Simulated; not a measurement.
# Ir4Mo4, PBE: a self-consistent calculation at fixed positions

Program: an electronic-structure code (development build), plane waves with its own PAW datasets. The cell is strained, with displaced atoms. It was generated, and needn't be a real material.

## Input

Lengths are in Å, energies in eV and positions fractional. Keys for the starting density, mixing and convergence are left out.

```yaml
crystal:
  lattice:
    - [4.485971, 2.75628, -0.045279]
    - [-4.490067, 2.762871, 0.052443]
    - [-0.052998, 0.006253, 4.84117]
  atoms:
    - { symbol: Ir, position: [0.393207, 0.131772, 0.627863] }
    - { symbol: Ir, position: [0.830926, 0.617496, 0.715319] }
    - { symbol: Ir, position: [0.159224, 0.403078, 0.362381] }
    - { symbol: Ir, position: [0.628204, 0.880665, 0.300333] }
    - { symbol: Mo, position: [0.621839, 0.380952, 0.164081] }
    - { symbol: Mo, position: [0.069405, 0.87454, 0.16509] }
    - { symbol: Mo, position: [0.81503, 0.102179, 0.849657] }
    - { symbol: Mo, position: [0.395268, 0.623773, 0.825147] }
kpoints:
  mp_grid: { grid: [4, 4, 4], shift: [0.5, 0.0, 0.5] }
magnetization:
  spin_polarized: false
scf:
  occupations: { method: fermi_dirac }
  lower_state_search: "off"
hamiltonian:
  pseudopotentials: { kind: paw }
  xc: pbe
basis:
  ecutwfc: 420
```

## Result

- Free energy: -67564.9660 eV per cell, -8445.6208 eV per atom (its zero depends on the PAW datasets)
- Energy extrapolated to zero smearing: -67564.8709 eV per cell
- Valence electrons: 124
- k-points at the start of the run: 32
- Spin: not polarised

Electrons near each atom are the smooth valence density's integral over a sphere (radii in Å: Ir 1.40, Mo 1.40). The spheres may overlap, only waves up to 11 Å⁻¹ are summed, and the values aren't ionic charges.

| Atom | Electrons |
|---|---|
| Ir 1 | 16.28 |
| Ir 2 | 16.40 |
| Ir 3 | 16.17 |
| Ir 4 | 16.42 |
| Mo 5 | 13.11 |
| Mo 6 | 12.95 |
| Mo 7 | 13.13 |
| Mo 8 | 13.12 |

Long-wave Fourier components of the smooth valence density, as its integral over the cell times exp(-iG·r), in electrons:

| h k l | d, Å | Re | Im |
|---|---|---|---|
| 0 0 1 | 4.840 | -2.95 | -0.41 |
| 0 1 0 | 4.704 | -1.42 | 2.03 |
| 1 0 0 | 4.698 | -8.34 | 8.02 |
| 1 -1 0 | 4.487 | 5.56 | 0.63 |
| 0 1 1 | 3.397 | 0.98 | 2.66 |
| 1 0 -1 | 3.387 | 6.75 | 12.9 |
| 1 0 1 | 3.356 | -0.69 | 6.78 |
| 0 1 -1 | 3.351 | 1.08 | 8.63 |
| 1 -1 -1 | 3.327 | -7.49 | 1.45 |
| 1 -1 1 | 3.256 | 9.18 | -2.13 |
| 1 1 0 | 2.760 | -8.47 | 7.53 |
| 1 -2 0 | 2.632 | -0.32 | -3.79 |
| 2 -1 0 | 2.628 | 5.26 | -3.15 |
| 0 0 2 | 2.420 | -25.7 | 1.24 |

This state isn't known to be the ground state.
